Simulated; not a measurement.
# IrIn2, r2SCAN +U: a self-consistent calculation at fixed positions

Program: an electronic-structure code (development build), plane waves with its own PAW datasets. The cell is a known structure type with other elements put in, at an estimated volume. It was generated, and needn't be a real material.

## Input

Lengths are in Å, energies in eV and positions fractional. Keys for the starting density, mixing and convergence are left out.

```yaml
crystal:
  lattice:
    - [3.624286, 0.0, 0.0]
    - [-1.812143, 3.138724, 0.0]
    - [0.0, 0.0, 4.97348]
  atoms:
    - { symbol: Ir, position: [0.0, 0.0, 0.0] }
    - { symbol: In, position: [0.33333, 0.66667, 0.25] }
    - { symbol: In, position: [0.66667, 0.33333, 0.75] }
kpoints:
  mp_grid: { grid: [6, 6, 4], shift: [0.0, 0.0, 0.0] }
magnetization:
  spin_polarized: false
scf:
  occupations: { method: fermi_dirac }
  lower_state_search: "off"
hamiltonian:
  pseudopotentials: { kind: paw }
  xc: r2scan
  hubbard:
    projectors: all-electron-ortho-atomic
    sites: [{ species: In, l: d, u_eff: 6.04 }]
basis:
  ecutwfc: 500
```

## Result

- Free energy: -23169.7989 eV per cell, -7723.2663 eV per atom (its zero depends on the PAW datasets)
- Energy extrapolated to zero smearing: -23169.7779 eV per cell
- Valence electrons: 43
- k-points at the start of the run: 24
- Spin: not polarised

Electrons near each atom are the smooth valence density's integral over a sphere (radii in Å: Ir 1.40, In 1.40). The spheres may overlap, only waves up to 11 Å⁻¹ are summed, and the values aren't ionic charges.

| Atom | Electrons |
|---|---|
| Ir 1 | 16.74 |
| In 2 | 11.95 |
| In 3 | 11.95 |

Eigenvalues of the Hubbard occupation matrices (for one spin):

- In 2 4d: 0.99 0.99 1.00 1.00 1.00
- In 3 4d: 0.99 0.99 1.00 1.00 1.00

Long-wave Fourier components of the smooth valence density, as the integral over the cell of the density times exp(-iG·r), in electrons:

| h k l | d, Å | Re | Im |
|---|---|---|---|
| 0 0 1 | 4.973 | 14.0 | 0.00 |
| 0 1 0 | 3.139 | 2.74 | 0.00 |
| 1 0 0 | 3.139 | 2.74 | 0.00 |
| 1 -1 0 | 3.139 | 2.74 | 0.00 |
| 0 1 1 | 2.654 | 20.4 | 0.00 |
| 0 1 -1 | 2.654 | -2.87 | 0.00 |
| 1 0 1 | 2.654 | -2.87 | 0.00 |
| 1 0 -1 | 2.654 | 20.4 | 0.00 |
| 1 -1 1 | 2.654 | 20.4 | 0.00 |
| 1 -1 -1 | 2.654 | -2.87 | 0.00 |
| 0 0 2 | 2.487 | -4.56 | 0.00 |
| 0 1 2 | 1.949 | 10.0 | 0.00 |
| 0 1 -2 | 1.949 | 10.1 | 0.00 |
| 1 0 2 | 1.949 | 10.1 | 0.00 |

This state isn't known to be the ground state.
